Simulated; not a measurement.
# Pr2Be2Cl2, r2SCANh: a self-consistent calculation at fixed positions

Program: an electronic-structure code (development build), plane waves with its own PAW datasets. The cell is a known structure type with other elements put in, at an estimated volume. It was generated, and needn't be a real material.

## Input

Lengths are in Å, energies in eV and positions fractional. Keys for the starting density, mixing and convergence are left out.

```yaml
crystal:
  lattice:
    - [4.10717711, 0.0, 0.0]
    - [0.0, 4.10717711, 0.0]
    - [0.0, 0.0, 6.90443782]
  atoms:
    - { symbol: Pr, position: [0.0, 0.5, 0.18], spin: 2.0 }
    - { symbol: Pr, position: [0.5, 0.0, 0.82], spin: -2.0 }
    - { symbol: Be, position: [0.0, 0.0, 0.0] }
    - { symbol: Be, position: [0.5, 0.5, 0.0] }
    - { symbol: Cl, position: [0.0, 0.5, 0.64] }
    - { symbol: Cl, position: [0.5, 0.0, 0.36] }
kpoints:
  mp_grid: { grid: [3, 3, 2], shift: [0, 0, 0] }
magnetization:
  spin_polarized: true
scf:
  occupations: { method: fermi_dirac, width: 0.1222 }
hamiltonian:
  pseudopotentials: { kind: paw }
  xc: r2scanh
basis:
  ecutwfc: 500
```

## Result

The hybrid ran on the mesh above. Its free energy and density were then corrected to a 5×5×3 mesh, by adding the change that an r2SCAN run showed between the two meshes.

- Free energy: -16249.3908 eV per cell, -2708.2318 eV per atom (its zero depends on the PAW datasets)
- Valence electrons: 44
- Spin: collinear
- Total spin moment of the cell: about 0.0 μB

Electrons near each atom are the smooth valence density's integral over a sphere (radii in Å: Pr 1.40, Be 1.31, Cl 1.28). The spheres may overlap, only waves up to 11 Å⁻¹ are summed, and the values aren't ionic charges. The spin moments are the program's own, from other spheres that don't overlap.

| Atom | Electrons | Spin moment, μB |
|---|---|---|
| Pr 1 | 10.69 | 2.02 |
| Pr 2 | 10.69 | -2.02 |
| Be 3 | 2.34 | 0.00 |
| Be 4 | 2.36 | 0.00 |
| Cl 5 | 6.22 | 0.03 |
| Cl 6 | 6.22 | -0.03 |

Long-wave Fourier components of the smooth valence density, as its integral over the cell times exp(-iG·r), in electrons:

| h k l | d, Å | Re | Im |
|---|---|---|---|
| 0 0 1 | 6.904 | 4.72 | 0.00 |
| 0 1 1 | 3.530 | -0.01 | 5.79 |
| 0 1 -1 | 3.530 | -0.01 | -5.79 |
| 1 0 1 | 3.530 | -0.01 | -5.79 |
| 1 0 -1 | 3.530 | -0.01 | 5.79 |
| 0 0 2 | 3.452 | -7.95 | 0.00 |
| 1 1 0 | 2.904 | -16.4 | 0.00 |
| 1 -1 0 | 2.904 | -16.4 | 0.00 |
| 1 1 1 | 2.677 | 0.58 | 0.00 |
| 1 1 -1 | 2.677 | 0.58 | 0.00 |
| 1 -1 1 | 2.677 | 0.58 | 0.00 |
| 1 -1 -1 | 2.677 | 0.58 | 0.00 |
| 0 1 2 | 2.643 | -0.02 | 12.7 |
| 0 1 -2 | 2.643 | -0.02 | -12.7 |

This state isn't known to be the ground state. A hybrid can settle in a wrong state on a partly filled d or f shell, so these values are doubtful.
